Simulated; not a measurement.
# YbSi11Ge, PBE: a self-consistent calculation at fixed positions

Program: an electronic-structure code (development build), plane waves with its own PAW datasets. The cell is a crystal's, with a point defect. It was generated, and needn't be a real material.

## Input

Lengths are in Å, energies in eV and positions fractional. Keys for the starting density, mixing and convergence are left out.

```yaml
crystal:
  lattice:
    - [0.016111, 4.768567, 4.890333]
    - [4.751027, 0.011854, 4.89459]
    - [4.739942, 4.761739, 0.022939]
  atoms:
    - { symbol: Yb, position: [0.993337, 0.969944, 0.008836] }
    - { symbol: Si, position: [0.51865, 0.47087, 0.837656] }
    - { symbol: Si, position: [0.811342, 0.219419, 0.526346] }
    - { symbol: Si, position: [0.550302, 0.481874, 0.134443] }
    - { symbol: Si, position: [0.185659, 0.810366, 0.525228] }
    - { symbol: Ge, position: [0.824026, 0.532085, 0.487336] }
    - { symbol: Si, position: [0.481856, 0.819924, 0.15972] }
    - { symbol: Si, position: [0.140412, 0.511205, 0.474067] }
    - { symbol: Si, position: [0.493798, 0.187838, 0.826819] }
    - { symbol: Si, position: [0.804157, 0.512283, 0.179155] }
    - { symbol: Si, position: [0.445523, 0.851853, 0.535652] }
    - { symbol: Si, position: [0.148513, 0.526141, 0.827902] }
    - { symbol: Si, position: [0.443196, 0.190632, 0.497686] }
kpoints:
  mp_grid: { grid: [3, 3, 3], shift: [0.5, 0.0, 0.5] }
magnetization:
  spin_polarized: false
scf:
  occupations: { method: cold, width: 0.2236 }
  lower_state_search: "off"
hamiltonian:
  pseudopotentials: { kind: paw }
  xc: pbe
basis:
  ecutwfc: 420
```

## Result

- Free energy: -25068.5620 eV per cell, -1928.3509 eV per atom (its zero depends on the PAW datasets)
- Energy extrapolated to zero smearing: -25068.6564 eV per cell
- Valence electrons: 82
- k-points at the start of the run: 14
- Spin: not polarised

Electrons near each atom are the smooth valence density's integral over a sphere (radii in Å: Yb 1.40, Si 1.40, Ge 1.40). The spheres may overlap, only waves up to 11 Å⁻¹ are summed, and the values aren't ionic charges.

| Atom | Electrons |
|---|---|
| Yb 1 | 21.95 |
| Si 2 | 4.22 |
| Si 3 | 4.15 |
| Si 4 | 4.24 |
| Si 5 | 4.31 |
| Ge 6 | 14.13 |
| Si 7 | 4.00 |
| Si 8 | 4.11 |
| Si 9 | 4.15 |
| Si 10 | 4.42 |
| Si 11 | 4.14 |
| Si 12 | 4.02 |
| Si 13 | 3.95 |

Long-wave Fourier components of the smooth valence density, as its integral over the cell times exp(-iG·r), in electrons:

| h k l | d, Å | Re | Im |
|---|---|---|---|
| 1 1 1 | 5.552 | 18.9 | 13.2 |
| 0 1 0 | 5.534 | 1.10 | 5.91 |
| 1 0 0 | 5.527 | 16.7 | 8.94 |
| 0 0 1 | 5.517 | 3.50 | -0.74 |
| 1 1 0 | 4.881 | 14.4 | -4.15 |
| 1 0 1 | 4.759 | 16.4 | -7.42 |
| 0 1 1 | 4.737 | 29.6 | 2.32 |
| 2 1 1 | 3.414 | 9.35 | 11.4 |
| 1 2 1 | 3.409 | 7.27 | -0.29 |
| 0 1 -1 | 3.401 | 21.6 | 1.12 |
| 1 0 -1 | 3.390 | 7.80 | -4.40 |
| 1 1 2 | 3.359 | 7.34 | -7.63 |
| 1 -1 0 | 3.356 | 10.1 | -14.0 |
| 2 2 1 | 2.936 | 18.8 | -0.57 |

This state isn't known to be the ground state.
